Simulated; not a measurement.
# Ba2Zn2P2F2, revPBE: a self-consistent calculation at fixed positions

Program: an electronic-structure code (development build), plane waves with its own PAW datasets. The cell is strained, with displaced atoms. It was generated, and needn't be a real material.

## Input

Lengths are in Å, energies in eV and positions fractional. Keys for the starting density, mixing and convergence are left out.

```yaml
crystal:
  lattice:
    - [4.090616, -0.044784, -0.060143]
    - [-0.044784, 4.154184, -0.147147]
    - [-0.136851, -0.334821, 9.47014]
  atoms:
    - { symbol: Ba, position: [0.24792, 0.235085, 0.347684] }
    - { symbol: Ba, position: [0.684638, 0.764304, 0.672965] }
    - { symbol: Zn, position: [0.264308, 0.720812, 0.979778] }
    - { symbol: Zn, position: [0.71801, 0.285767, 0.996581] }
    - { symbol: P, position: [0.726307, 0.786972, 0.13434] }
    - { symbol: P, position: [0.22727, 0.254925, 0.849702] }
    - { symbol: F, position: [0.263649, 0.743309, 0.497787] }
    - { symbol: F, position: [0.789008, 0.233773, 0.484289] }
kpoints:
  mp_grid: { grid: [5, 4, 2], shift: [0.0, 0.0, 0.0] }
magnetization:
  spin_polarized: false
scf:
  occupations: { method: fermi_dirac }
  lower_state_search: "off"
hamiltonian:
  pseudopotentials: { kind: paw }
  xc: revpbe
basis:
  ecutwfc: 420
```

## Result

- Free energy: -21702.7006 eV per cell, -2712.8376 eV per atom (its zero depends on the PAW datasets)
- Energy extrapolated to zero smearing: -21702.6946 eV per cell
- Valence electrons: 68
- k-points at the start of the run: 22
- Spin: not polarised

Electrons near each atom are the smooth valence density's integral over a sphere (radii in Å: Ba 1.40, Zn 1.40, P 1.39, F 0.96). The spheres may overlap, only waves up to 11 Å⁻¹ are summed, and the values aren't ionic charges.

| Atom | Electrons |
|---|---|
| Ba 1 | 7.46 |
| Ba 2 | 7.42 |
| Zn 3 | 11.51 |
| Zn 4 | 11.43 |
| P 5 | 4.59 |
| P 6 | 4.72 |
| F 7 | 6.76 |
| F 8 | 6.75 |

Long-wave Fourier components of the smooth valence density, as its integral over the cell times exp(-iG·r), in electrons:

| h k l | d, Å | Re | Im |
|---|---|---|---|
| 0 0 1 | 9.449 | 5.79 | 1.79 |
| 0 0 2 | 4.725 | 25.5 | 5.01 |
| 0 1 0 | 4.146 | -1.92 | -0.01 |
| 1 0 0 | 4.088 | -3.91 | -0.78 |
| 0 1 -1 | 3.900 | 1.35 | 1.62 |
| 1 0 -1 | 3.795 | -0.64 | 2.50 |
| 1 0 1 | 3.712 | -4.98 | -0.34 |
| 0 1 1 | 3.701 | -9.60 | -0.19 |
| 0 1 -2 | 3.232 | -13.8 | 0.37 |
| 0 0 3 | 3.150 | 9.28 | -0.16 |
| 1 0 -2 | 3.139 | -11.9 | -2.18 |
| 1 0 2 | 3.046 | 9.69 | 1.34 |
| 0 1 2 | 3.012 | 5.48 | -1.25 |
| 1 -1 0 | 2.946 | -16.5 | 3.70 |

This state isn't known to be the ground state.
